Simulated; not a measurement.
# Ba2Cd2Sb2F2, PBE: a self-consistent calculation at fixed positions

Program: an electronic-structure code (development build), plane waves with its own PAW datasets. The cell matches entry 7026685 of the Crystallography Open Database, at 0.998 times its volume per atom.

## Input

Lengths are in Å, energies in eV and positions fractional. Keys for the starting density, mixing and convergence are left out.

```yaml
crystal:
  lattice:
    - [4.576545, 0.0, 0.0]
    - [0.0, 4.576545, 0.0]
    - [0.0, 0.0, 9.734354]
  atoms:
    - { symbol: Ba, position: [0.25, 0.25, 0.35865] }
    - { symbol: Ba, position: [0.75, 0.75, 0.64135] }
    - { symbol: Cd, position: [0.25, 0.75, 0.0] }
    - { symbol: Cd, position: [0.75, 0.25, 0.0] }
    - { symbol: Sb, position: [0.25, 0.25, 0.81486] }
    - { symbol: Sb, position: [0.75, 0.75, 0.18514] }
    - { symbol: F, position: [0.25, 0.75, 0.5] }
    - { symbol: F, position: [0.75, 0.25, 0.5] }
kpoints:
  mp_grid: { grid: [4, 4, 2], shift: [0.5, 0.5, 0.0] }
magnetization:
  spin_polarized: false
scf:
  occupations: { method: fermi_dirac }
  lower_state_search: "off"
hamiltonian:
  pseudopotentials: { kind: paw }
  xc: pbe
basis:
  ecutwfc: 420
```

## Result

- Free energy: -43002.7348 eV per cell, -5375.3418 eV per atom (its zero depends on the PAW datasets)
- Energy extrapolated to zero smearing: -43002.7347 eV per cell
- Valence electrons: 104
- k-points at the start of the run: 6
- Spin: not polarised

Electrons near each atom are the smooth valence density's integral over a sphere (radii in Å: Ba 1.40, Cd 1.40, Sb 1.40, F 0.96). The spheres may overlap, only waves up to 11 Å⁻¹ are summed, and the values aren't ionic charges.

| Atom | Electrons |
|---|---|
| Ba 1 | 7.35 |
| Ba 2 | 7.35 |
| Cd 3 | 18.75 |
| Cd 4 | 18.75 |
| Sb 5 | 13.20 |
| Sb 6 | 13.20 |
| F 7 | 6.70 |
| F 8 | 6.70 |

Long-wave Fourier components of the smooth valence density, as its integral over the cell times exp(-iG·r), in electrons:

| h k l | d, Å | Re | Im |
|---|---|---|---|
| 0 0 1 | 9.734 | 24.6 | 0.00 |
| 0 0 2 | 4.867 | 27.6 | 0.00 |
| 0 1 1 | 4.142 | 12.1 | 0.00 |
| 0 1 -1 | 4.142 | -12.1 | 0.00 |
| 1 0 1 | 4.142 | 12.1 | 0.00 |
| 1 0 -1 | 4.142 | -12.1 | 0.00 |
| 0 1 2 | 3.334 | 22.1 | 0.00 |
| 0 1 -2 | 3.334 | -22.1 | 0.00 |
| 1 0 2 | 3.334 | 22.1 | 0.00 |
| 1 0 -2 | 3.334 | -22.1 | 0.00 |
| 0 0 3 | 3.245 | 5.93 | 0.00 |
| 1 1 0 | 3.236 | 13.0 | 0.00 |
| 1 -1 0 | 3.236 | -13.0 | 0.00 |
| 1 1 1 | 3.071 | 13.5 | 0.00 |

This state isn't known to be the ground state.
